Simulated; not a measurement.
# Sr2Ag2C2, r2SCAN with spin-orbit coupling: a self-consistent calculation at fixed positions

Program: an electronic-structure code (development build), plane waves with its own PAW datasets. The cell is a known structure type with other elements put in, at an estimated volume. It was generated, and needn't be a real material.

## Input

Lengths are in Å, energies in eV and positions fractional. Keys for the starting density, mixing and convergence are left out.

```yaml
crystal:
  lattice:
    - [4.364978, 0.0, 0.0]
    - [-2.182489, 3.780182, 0.0]
    - [0.0, 0.0, 7.591266]
  atoms:
    - { symbol: Sr, position: [0.0, 0.0, 0.0] }
    - { symbol: Sr, position: [0.0, 0.0, 0.5] }
    - { symbol: Ag, position: [0.3333, 0.6667, 0.25] }
    - { symbol: Ag, position: [0.6666, 0.3333, 0.75] }
    - { symbol: C, position: [0.3333, 0.6667, 0.75] }
    - { symbol: C, position: [0.6666, 0.3333, 0.25] }
kpoints:
  mp_grid: { grid: [5, 5, 3], shift: [0.0, 0.0, 0.0] }
magnetization:
  noncollinear: true
  spin_orbit: true
scf:
  occupations: { method: fermi_dirac }
hamiltonian:
  pseudopotentials: { kind: paw_fr }
  xc: r2scan
basis:
  ecutwfc: 500
```

## Result

- Free energy: -22792.4286 eV per cell, -3798.7381 eV per atom (its zero depends on the PAW datasets)
- Energy extrapolated to zero smearing: -22792.3257 eV per cell
- Valence electrons: 66
- k-points at the start of the run: 18
- Spin: spinor wavefunctions, with every site's spin moment under 0.01 μB

Electrons near each atom are the smooth valence density's integral over a sphere (radii in Å: Sr 1.40, Ag 1.40, C 1.06). The spheres may overlap, only waves up to 11 Å⁻¹ are summed, and the values aren't ionic charges.

| Atom | Electrons |
|---|---|
| Sr 1 | 8.03 |
| Sr 2 | 8.03 |
| Ag 3 | 18.08 |
| Ag 4 | 18.08 |
| C 5 | 3.25 |
| C 6 | 3.25 |

Long-wave Fourier components of the smooth valence density, as its integral over the cell times exp(-iG·r), in electrons:

| h k l | d, Å | Re | Im |
|---|---|---|---|
| 0 0 2 | 3.796 | -23.2 | 0.00 |
| 0 1 0 | 3.780 | -5.81 | 0.00 |
| 1 0 0 | 3.780 | -5.82 | -0.01 |
| 1 -1 0 | 3.780 | -5.82 | -0.01 |
| 0 1 1 | 3.384 | 19.1 | 0.00 |
| 0 1 -1 | 3.384 | -19.1 | 0.00 |
| 1 0 1 | 3.384 | -19.1 | -0.01 |
| 1 0 -1 | 3.384 | 19.1 | 0.01 |
| 1 -1 1 | 3.384 | 19.1 | 0.01 |
| 1 -1 -1 | 3.384 | -19.1 | -0.01 |
| 0 1 2 | 2.678 | 21.5 | 0.00 |
| 0 1 -2 | 2.678 | 21.5 | 0.00 |
| 1 0 2 | 2.678 | 21.5 | 0.00 |
| 1 0 -2 | 2.678 | 21.5 | 0.00 |

A later search on this cell and these settings reached a state 55 meV per atom lower, so the state above isn't the ground state.
